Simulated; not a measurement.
# ReYBa2O6, r2SCAN: a self-consistent calculation at fixed positions

Program: an electronic-structure code (development build), plane waves with its own PAW datasets. The cell is a known structure type with other elements put in, at an estimated volume. It was generated, and needn't be a real material.

## Input

Lengths are in Å, energies in eV and positions fractional. Keys for the starting density, mixing and convergence are left out.

```yaml
crystal:
  lattice:
    - [0.0, 4.2375568, 4.2375568]
    - [4.2375568, 0.0, 4.2375568]
    - [4.2375568, 4.2375568, 0.0]
  atoms:
    - { symbol: Re, position: [0.0, 0.0, 0.0], spin: 2.0 }
    - { symbol: "Y", position: [0.5, 0.5, 0.5] }
    - { symbol: Ba, position: [0.25, 0.25, 0.25] }
    - { symbol: Ba, position: [0.75, 0.75, 0.75] }
    - { symbol: O, position: [0.763123317, 0.236876683, 0.236876683] }
    - { symbol: O, position: [0.236876683, 0.763123317, 0.763123317] }
    - { symbol: O, position: [0.236876683, 0.763123317, 0.236876683] }
    - { symbol: O, position: [0.763123317, 0.236876683, 0.763123317] }
    - { symbol: O, position: [0.236876683, 0.236876683, 0.763123317] }
    - { symbol: O, position: [0.763123317, 0.763123317, 0.236876683] }
kpoints:
  mp_grid: { grid: [4, 4, 4], shift: [0.0, 0.0, 0.0] }
magnetization:
  spin_polarized: true
scf:
  occupations: { method: fermi_dirac, width: 0.013 }
hamiltonian:
  pseudopotentials: { kind: paw }
  xc: r2scan
basis:
  ecutwfc: 500
```

## Result

- Free energy: -30094.4895 eV per cell, -3009.4489 eV per atom (its zero depends on the PAW datasets)
- Energy extrapolated to zero smearing: -30094.4882 eV per cell
- Valence electrons: 82
- k-points at the start of the run: 8
- Spin: collinear
- Total spin moment of the cell: about 2.0 μB

Electrons near each atom are the smooth valence density's integral over a sphere (radii in Å: Re 1.40, Y 1.40, Ba 1.40, O 0.95). The spheres may overlap, only waves up to 11 Å⁻¹ are summed, and the values aren't ionic charges. The spin moments are the program's own, from other spheres that don't overlap.

| Atom | Electrons | Spin moment, μB |
|---|---|---|
| Re 1 | 14.00 | 0.98 |
| Y 2 | 9.14 | 0.02 |
| Ba 3 | 7.34 | 0.01 |
| Ba 4 | 7.34 | 0.01 |
| O 5 | 5.73 | 0.03 |
| O 6 | 5.73 | 0.03 |
| O 7 | 5.73 | 0.03 |
| O 8 | 5.73 | 0.03 |
| O 9 | 5.73 | 0.03 |
| O 10 | 5.73 | 0.03 |

Long-wave Fourier components of the smooth valence density, as its integral over the cell times exp(-iG·r), in electrons:

| h k l | d, Å | Re | Im |
|---|---|---|---|
| 0 0 1 | 4.893 | 6.26 | 0.00 |
| 0 1 0 | 4.893 | 6.26 | 0.00 |
| 1 0 0 | 4.893 | 6.26 | 0.00 |
| 1 1 1 | 4.893 | 6.26 | 0.00 |
| 0 1 1 | 4.238 | 17.5 | 0.00 |
| 1 0 1 | 4.238 | 17.5 | 0.00 |
| 1 1 0 | 4.238 | 17.5 | 0.00 |
| 0 1 -1 | 2.996 | 11.2 | 0.00 |
| 1 0 -1 | 2.996 | 11.2 | 0.00 |
| 1 1 2 | 2.996 | 11.2 | 0.00 |
| 1 -1 0 | 2.996 | 11.2 | 0.00 |
| 1 2 1 | 2.996 | 11.2 | 0.00 |
| 2 1 1 | 2.996 | 11.2 | 0.00 |
| 0 1 2 | 2.555 | 1.70 | 0.00 |

This state isn't known to be the ground state.
